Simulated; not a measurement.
# Li8Se16Ga8, a composed functional: a self-consistent calculation at fixed positions

Program: an electronic-structure code (development build), plane waves with its own PAW datasets. The cell is strained, with displaced atoms. It was generated, and needn't be a real material.

## Input

Lengths are in Å, energies in eV and positions fractional. Keys for the starting density, mixing and convergence are left out.

```yaml
crystal:
  lattice:
    - [6.904783, 0.016645, -0.055231]
    - [0.020068, 8.109332, 0.053373]
    - [-0.10566, 0.084689, 13.228566]
  atoms:
    - { symbol: Li, position: [0.408261, 0.875184, 0.064756] }
    - { symbol: Li, position: [0.402617, 0.873763, 0.55698] }
    - { symbol: Li, position: [0.58293, 0.124747, 0.306547] }
    - { symbol: Li, position: [0.609525, 0.115035, 0.8105] }
    - { symbol: Li, position: [0.067156, 0.362669, 0.308791] }
    - { symbol: Li, position: [0.092915, 0.371145, 0.807737] }
    - { symbol: Li, position: [0.916423, 0.617317, 0.062534] }
    - { symbol: Li, position: [0.910843, 0.629908, 0.562086] }
    - { symbol: Se, position: [0.92128, 0.643172, 0.25825] }
    - { symbol: Se, position: [0.89992, 0.627967, 0.758408] }
    - { symbol: Se, position: [0.104996, 0.365575, 0.008452] }
    - { symbol: Se, position: [0.100237, 0.366582, 0.497957] }
    - { symbol: Se, position: [0.584372, 0.134867, 0.002438] }
    - { symbol: Se, position: [0.601195, 0.130924, 0.50055] }
    - { symbol: Se, position: [0.409581, 0.860855, 0.252681] }
    - { symbol: Se, position: [0.412776, 0.868953, 0.747318] }
    - { symbol: Se, position: [0.05046, 0.881665, 0.494074] }
    - { symbol: Se, position: [0.056705, 0.876391, 0.998029] }
    - { symbol: Se, position: [0.941084, 0.123577, 0.25049] }
    - { symbol: Se, position: [0.930862, 0.113776, 0.743491] }
    - { symbol: Se, position: [0.442609, 0.381916, 0.25022] }
    - { symbol: Se, position: [0.433593, 0.378654, 0.745351] }
    - { symbol: Se, position: [0.559291, 0.611383, 0.494476] }
    - { symbol: Se, position: [0.568488, 0.631607, 0.995213] }
    - { symbol: Ga, position: [0.06249, 0.865163, 0.316823] }
    - { symbol: Ga, position: [0.082926, 0.876553, 0.81606] }
    - { symbol: Ga, position: [0.92713, 0.121254, 0.057966] }
    - { symbol: Ga, position: [0.924339, 0.134275, 0.561435] }
    - { symbol: Ga, position: [0.436298, 0.369357, 0.067905] }
    - { symbol: Ga, position: [0.443762, 0.382453, 0.565472] }
    - { symbol: Ga, position: [0.577419, 0.613778, 0.304973] }
    - { symbol: Ga, position: [0.589371, 0.627358, 0.811967] }
kpoints:
  mp_grid: { grid: [3, 3, 2], shift: [0.5, 0.0, 0.5] }
magnetization:
  spin_polarized: false
scf:
  occupations: { method: fermi_dirac, width: 0.0184 }
  lower_state_search: "off"
hamiltonian:
  pseudopotentials: { kind: paw }
  xc:
    exchange: { pbe: { weight: 1.0, kappa: 0.565, mu: 0.107 } }
    correlation: { pbe: { weight: 1.0, beta: 0.0813 } }
basis:
  ecutwfc: 420
```

## Result

- Free energy: -117898.4962 eV per cell, -3684.3280 eV per atom (its zero depends on the PAW datasets)
- Energy extrapolated to zero smearing: -117898.4962 eV per cell
- Valence electrons: 384
- k-points at the start of the run: 9
- Spin: not polarised

Electrons near each atom are the smooth valence density's integral over a sphere (radii in Å: Li 1.40, Se 1.40, Ga 1.40). The spheres may overlap, only waves up to 11 Å⁻¹ are summed, and the values aren't ionic charges.

| Atom | Electrons |
|---|---|
| Li 1 | 2.84 |
| Li 2 | 2.76 |
| Li 3 | 2.83 |
| Li 4 | 2.85 |
| Li 5 | 2.92 |
| Li 6 | 2.76 |
| Li 7 | 2.79 |
| Li 8 | 2.75 |
| Se 9 | 15.18 |
| Se 10 | 15.13 |
| Se 11 | 15.08 |
| Se 12 | 15.04 |
| Se 13 | 15.08 |
| Se 14 | 15.07 |
| Se 15 | 15.06 |
| Se 16 | 15.05 |
| Se 17 | 15.15 |
| Se 18 | 15.11 |
| Se 19 | 15.06 |
| Se 20 | 15.11 |
| Se 21 | 15.17 |
| Se 22 | 15.06 |
| Se 23 | 15.16 |
| Se 24 | 15.04 |
| Ga 25 | 12.31 |
| Ga 26 | 12.08 |
| Ga 27 | 12.08 |
| Ga 28 | 12.18 |
| Ga 29 | 12.15 |
| Ga 30 | 12.23 |
| Ga 31 | 12.22 |
| Ga 32 | 12.21 |

Long-wave Fourier components of the smooth valence density, as the integral over the cell of the density times exp(-iG·r), in electrons:

| h k l | d, Å | Re | Im |
|---|---|---|---|
| 0 0 1 | 13.226 | -1.26 | -1.95 |
| 0 1 0 | 8.109 | -0.57 | 0.66 |
| 0 1 1 | 6.954 | 1.78 | 3.63 |
| 1 0 0 | 6.904 | -0.33 | 4.26 |
| 0 1 -1 | 6.873 | 1.44 | 0.26 |
| 0 0 2 | 6.613 | -0.48 | 2.14 |
| 1 0 -1 | 6.161 | 1.47 | 0.15 |
| 1 0 1 | 6.080 | -3.40 | -3.39 |
| 1 1 0 | 5.270 | 57.8 | 3.35 |
| 1 -1 0 | 5.244 | 59.8 | -1.39 |
| 0 1 2 | 5.158 | -40.0 | -41.3 |
| 0 1 -2 | 5.093 | 44.3 | -41.1 |
| 1 -1 -1 | 4.909 | 0.64 | -1.72 |
| 1 1 -1 | 4.902 | -8.48 | 0.86 |

This state isn't known to be the ground state.
